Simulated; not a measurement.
# O5Al3Bi, HSE06: a self-consistent calculation at fixed positions

Program: an electronic-structure code (development build), plane waves with its own PAW datasets. The system is an isolated atom, molecule or cluster in a periodic box.

## Input

Lengths are in Å, energies in eV and positions fractional. Keys for the starting density, mixing and convergence are left out.

```yaml
crystal:
  lattice:
    - [14.269195, 0.0, 0.0]
    - [0.0, 11.914226, 0.0]
    - [0.0, 0.0, 13.200311]
  atoms:
    - { symbol: O, position: [0.408042023, 0.47583979, 0.541965648] }
    - { symbol: Al, position: [0.351878808, 0.604940843, 0.587017902] }
    - { symbol: O, position: [0.453614445, 0.661335846, 0.670464466] }
    - { symbol: Bi, position: [0.39880606, 0.494954649, 0.371621937] }
    - { symbol: O, position: [0.282771471, 0.546456482, 0.694331362] }
    - { symbol: O, position: [0.546658272, 0.439134312, 0.410607948] }
    - { symbol: Al, position: [0.615911964, 0.500303026, 0.305668638] }
    - { symbol: O, position: [0.717228529, 0.553290162, 0.383959431] }
    - { symbol: Al, position: [0.492136116, 0.338664154, 0.520876527] }
kpoints:
  mp_grid: { grid: [1, 1, 1], shift: [0, 0, 0] }
magnetization:
  spin_polarized: false
scf:
  occupations: { method: fermi_dirac }
hamiltonian:
  pseudopotentials: { kind: paw }
  xc: hse06
basis:
  ecutwfc: 420
```

## Result

- Free energy: -16834.7164 eV per cell, -1870.5240 eV per atom (its zero depends on the PAW datasets)
- Valence electrons: 54
- k-points at the start of the run: 1
- Spin: not polarised

Electrons near each atom are the smooth valence density's integral over a sphere (radii in Å: O 0.95, Al 1.40, Bi 1.40). The spheres may overlap, only waves up to 11 Å⁻¹ are summed, and the values aren't ionic charges.

| Atom | Electrons |
|---|---|
| O 1 | 5.67 |
| Al 2 | 2.72 |
| O 3 | 5.33 |
| Bi 4 | 12.70 |
| O 5 | 5.38 |
| O 6 | 5.66 |
| Al 7 | 2.32 |
| O 8 | 5.40 |
| Al 9 | 1.87 |

Long-wave Fourier components of the smooth valence density, as its integral over the cell times exp(-iG·r), in electrons:

| h k l | d, Å | Re | Im |
|---|---|---|---|
| 1 0 0 | 14.269 | -36.6 | -12.1 |
| 0 0 1 | 13.200 | -35.9 | -5.33 |
| 0 1 0 | 11.914 | -46.0 | 4.74 |
| 1 0 1 | 9.690 | 35.0 | 11.4 |
| 1 0 -1 | 9.690 | 16.1 | 1.92 |
| 1 1 0 | 9.145 | 32.2 | 9.24 |
| 1 -1 0 | 9.145 | 28.4 | 11.8 |
| 0 1 1 | 8.845 | 24.4 | 7.02 |
| 0 1 -1 | 8.845 | 37.3 | -8.19 |
| 1 1 1 | 7.518 | -24.0 | -9.47 |
| 1 1 -1 | 7.518 | -19.6 | -4.62 |
| 1 -1 1 | 7.518 | -34.6 | -15.9 |
| 1 -1 -1 | 7.518 | -7.78 | 6.57 |
| 2 0 0 | 7.135 | 6.85 | 17.9 |

This state isn't known to be the ground state.
